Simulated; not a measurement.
# NaHF2, PBE: a self-consistent calculation at fixed positions

Program: an electronic-structure code (development build), plane waves with its own PAW datasets. The cell is strained, with displaced atoms. It was generated, and needn't be a real material.

## Input

Lengths are in Å, energies in eV and positions fractional. Keys for the starting density, mixing and convergence are left out.

```yaml
crystal:
  lattice:
    - [1.169409, -3.213117, -0.013078]
    - [-0.014081, 1.802814, -2.88297]
    - [3.825344, 3.214403, 0.038182]
  atoms:
    - { symbol: Na, position: [0.016882, 0.04962, 0.995744] }
    - { symbol: H, position: [0.477917, 0.494957, 0.482439] }
    - { symbol: F, position: [0.445553, 0.606954, 0.23984] }
    - { symbol: F, position: [0.568572, 0.418189, 0.762976] }
kpoints:
  mp_grid: { grid: [6, 6, 4], shift: [0.0, 0.0, 0.5] }
magnetization:
  spin_polarized: false
scf:
  occupations: { method: fermi_dirac }
  lower_state_search: "off"
hamiltonian:
  pseudopotentials: { kind: paw }
  xc: pbe
basis:
  ecutwfc: 420
```

## Result

- Free energy: -3122.2804 eV per cell, -780.5701 eV per atom (its zero depends on the PAW datasets)
- Energy extrapolated to zero smearing: -3122.2804 eV per cell
- Valence electrons: 24
- k-points at the start of the run: 72
- Spin: not polarised

Electrons near each atom are the smooth valence density's integral over a sphere (radii in Å: Na 1.40, H 0.66, F 0.96). The spheres may overlap, only waves up to 11 Å⁻¹ are summed, and the values aren't ionic charges.

| Atom | Electrons |
|---|---|
| Na 1 | 8.53 |
| H 2 | 0.77 |
| F 3 | 6.78 |
| F 4 | 6.74 |

Long-wave Fourier components of the smooth valence density, as its integral over the cell times exp(-iG·r), in electrons:

| h k l | d, Å | Re | Im |
|---|---|---|---|
| 0 0 1 | 4.601 | 7.94 | 0.18 |
| 1 0 0 | 2.897 | -3.91 | -0.30 |
| 0 1 0 | 2.893 | -3.12 | -1.34 |
| 1 -1 -1 | 2.882 | -2.47 | 0.79 |
| 1 0 -1 | 2.735 | 10.0 | -0.94 |
| 1 -1 0 | 2.716 | 12.5 | 1.53 |
| 0 1 1 | 2.702 | 11.7 | -2.22 |
| 0 0 2 | 2.301 | -2.96 | 0.55 |
| 0 1 -1 | 2.256 | 0.25 | -1.58 |
| 1 0 1 | 2.242 | 2.12 | -0.18 |
| 1 -1 -2 | 2.237 | 0.03 | 0.52 |
| 1 0 -2 | 2.030 | 13.0 | -1.02 |
| 1 -1 1 | 2.020 | 12.0 | 1.34 |
| 0 1 2 | 2.004 | 12.1 | -2.14 |

This state isn't known to be the ground state.
